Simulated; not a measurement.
# In8Li4Ru4, PBE: a self-consistent calculation at fixed positions

Program: an electronic-structure code (development build), plane waves with its own PAW datasets. The cell is strained, with displaced atoms. It was generated, and needn't be a real material.

## Input

Lengths are in Å, energies in eV and positions fractional. Keys for the starting density, mixing and convergence are left out.

```yaml
crystal:
  lattice:
    - [-3.174286, 6.394249, 3.234287]
    - [3.100303, -3.156823, 6.313987]
    - [3.254149, 3.251779, -0.029445]
  atoms:
    - { symbol: In, position: [0.139107, 0.185654, 0.448585] }
    - { symbol: In, position: [0.120122, 0.690994, 0.939443] }
    - { symbol: In, position: [0.621135, 0.927546, 0.20115] }
    - { symbol: In, position: [0.640202, 0.452314, 0.609258] }
    - { symbol: In, position: [0.390855, 0.591723, 0.354485] }
    - { symbol: In, position: [0.370001, 0.036889, 0.815238] }
    - { symbol: In, position: [0.826243, 0.303806, 0.027083] }
    - { symbol: In, position: [0.867902, 0.851481, 0.556605] }
    - { symbol: Li, position: [0.046432, 0.031506, 0.984558] }
    - { symbol: Li, position: [0.057566, 0.464721, 0.469806] }
    - { symbol: Li, position: [0.516783, 0.778845, 0.70995] }
    - { symbol: Li, position: [0.474108, 0.233378, 0.251762] }
    - { symbol: Ru, position: [0.254918, 0.375174, 0.86701] }
    - { symbol: Ru, position: [0.213159, 0.888535, 0.367267] }
    - { symbol: Ru, position: [0.742578, 0.141967, 0.645843] }
    - { symbol: Ru, position: [0.744307, 0.661695, 0.070625] }
kpoints:
  mp_grid: { grid: [3, 3, 4], shift: [0.5, 0.5, 0.5] }
magnetization:
  spin_polarized: false
scf:
  occupations: { method: fermi_dirac }
  lower_state_search: "off"
hamiltonian:
  pseudopotentials: { kind: paw }
  xc: pbe
basis:
  ecutwfc: 420
```

## Result

- Free energy: -69114.3787 eV per cell, -4319.6487 eV per atom (its zero depends on the PAW datasets)
- Energy extrapolated to zero smearing: -69114.2607 eV per cell
- Valence electrons: 180
- k-points at the start of the run: 18
- Spin: not polarised

Electrons near each atom are the smooth valence density's integral over a sphere (radii in Å: In 1.40, Li 1.40, Ru 1.40). The spheres may overlap, only waves up to 11 Å⁻¹ are summed, and the values aren't ionic charges.

| Atom | Electrons |
|---|---|
| In 1 | 11.83 |
| In 2 | 11.61 |
| In 3 | 11.79 |
| In 4 | 11.62 |
| In 5 | 11.67 |
| In 6 | 11.71 |
| In 7 | 11.75 |
| In 8 | 11.77 |
| Li 9 | 3.13 |
| Li 10 | 3.06 |
| Li 11 | 3.24 |
| Li 12 | 3.02 |
| Ru 13 | 15.09 |
| Ru 14 | 15.38 |
| Ru 15 | 15.40 |
| Ru 16 | 15.32 |

Long-wave Fourier components of the smooth valence density, as its integral over the cell times exp(-iG·r), in electrons:

| h k l | d, Å | Re | Im |
|---|---|---|---|
| 0 1 0 | 7.607 | 7.49 | 2.89 |
| 1 0 0 | 7.406 | -2.18 | 1.65 |
| 1 -1 0 | 5.800 | 3.99 | -0.46 |
| 1 1 0 | 4.921 | 3.60 | -1.80 |
| 0 0 1 | 4.403 | -3.31 | 4.72 |
| 1 0 1 | 4.383 | -0.74 | 5.42 |
| 1 -1 1 | 3.899 | -7.61 | -6.00 |
| 0 1 1 | 3.874 | 5.96 | 0.77 |
| 0 2 0 | 3.803 | -3.69 | 3.31 |
| 0 1 -1 | 3.750 | -34.8 | 5.99 |
| 1 1 1 | 3.704 | -38.1 | 0.34 |
| 2 0 0 | 3.703 | -44.1 | -10.3 |
| 1 -2 0 | 3.632 | -28.6 | -11.5 |
| 2 -1 0 | 3.566 | -2.55 | -7.80 |

This state isn't known to be the ground state.
